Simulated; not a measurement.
# Ru4Si4Gd4, PBE: a self-consistent calculation at fixed positions

Program: an electronic-structure code (development build), plane waves with its own PAW datasets. The cell is strained, with displaced atoms. It was generated, and needn't be a real material.

## Input

Lengths are in Å, energies in eV and positions fractional. Keys for the starting density, mixing and convergence are left out.

```yaml
crystal:
  lattice:
    - [4.18585, -0.059424, -6.556726]
    - [-0.02304, 4.205504, 0.023053]
    - [4.175049, 0.013344, 6.549882]
  atoms:
    - { symbol: Ru, position: [0.362345, 0.186967, 0.37594] }
    - { symbol: Ru, position: [0.905089, 0.287272, 0.867072] }
    - { symbol: Ru, position: [0.074989, 0.787883, 0.122348] }
    - { symbol: Ru, position: [0.613429, 0.758805, 0.633086] }
    - { symbol: Si, position: [0.050575, 0.308565, 0.216385] }
    - { symbol: Si, position: [0.554012, 0.326381, 0.702725] }
    - { symbol: Si, position: [0.454546, 0.729538, 0.322719] }
    - { symbol: Si, position: [0.960055, 0.745342, 0.78298] }
    - { symbol: Gd, position: [0.30638, 0.292835, 0.922163] }
    - { symbol: Gd, position: [0.798504, 0.258569, 0.452262] }
    - { symbol: Gd, position: [0.188225, 0.759827, 0.49998] }
    - { symbol: Gd, position: [0.677592, 0.701048, 0.062593] }
kpoints:
  mp_grid: { grid: [3, 4, 3], shift: [0.5, 0.0, 0.0] }
magnetization:
  spin_polarized: false
scf:
  occupations: { method: fermi_dirac }
  lower_state_search: "off"
hamiltonian:
  pseudopotentials: { kind: paw }
  xc: pbe
basis:
  ecutwfc: 420
```

## Result

- Free energy: -63363.1930 eV per cell, -5280.2661 eV per atom (its zero depends on the PAW datasets)
- Energy extrapolated to zero smearing: -63361.5780 eV per cell
- Valence electrons: 152
- k-points at the start of the run: 19
- Spin: not polarised

Electrons near each atom are the smooth valence density's integral over a sphere (radii in Å: Ru 1.40, Si 1.40, Gd 1.40). The spheres may overlap, only waves up to 11 Å⁻¹ are summed, and the values aren't ionic charges.

| Atom | Electrons |
|---|---|
| Ru 1 | 15.73 |
| Ru 2 | 15.57 |
| Ru 3 | 15.62 |
| Ru 4 | 15.80 |
| Si 5 | 4.27 |
| Si 6 | 4.40 |
| Si 7 | 4.14 |
| Si 8 | 4.09 |
| Gd 9 | 15.88 |
| Gd 10 | 15.91 |
| Gd 11 | 16.12 |
| Gd 12 | 15.92 |

Long-wave Fourier components of the smooth valence density, as its integral over the cell times exp(-iG·r), in electrons:

| h k l | d, Å | Re | Im |
|---|---|---|---|
| 1 0 0 | 7.053 | 2.91 | -0.21 |
| 0 0 1 | 7.043 | -3.31 | -1.92 |
| 1 0 -1 | 6.553 | 24.6 | 5.50 |
| 0 1 0 | 4.205 | -4.21 | 1.20 |
| 1 0 1 | 4.180 | 0.84 | -0.38 |
| 2 0 -1 | 3.874 | 14.4 | -2.76 |
| 1 0 -2 | 3.869 | -15.2 | -4.61 |
| 1 -1 0 | 3.636 | 2.69 | -6.08 |
| 0 1 -1 | 3.616 | -15.8 | 6.20 |
| 0 1 1 | 3.605 | -3.42 | -6.51 |
| 1 1 0 | 3.588 | -2.60 | -8.46 |
| 1 -1 -1 | 3.557 | 46.5 | -1.37 |
| 2 0 0 | 3.527 | -18.7 | -2.26 |
| 0 0 2 | 3.522 | 29.8 | 8.61 |

This state isn't known to be the ground state.
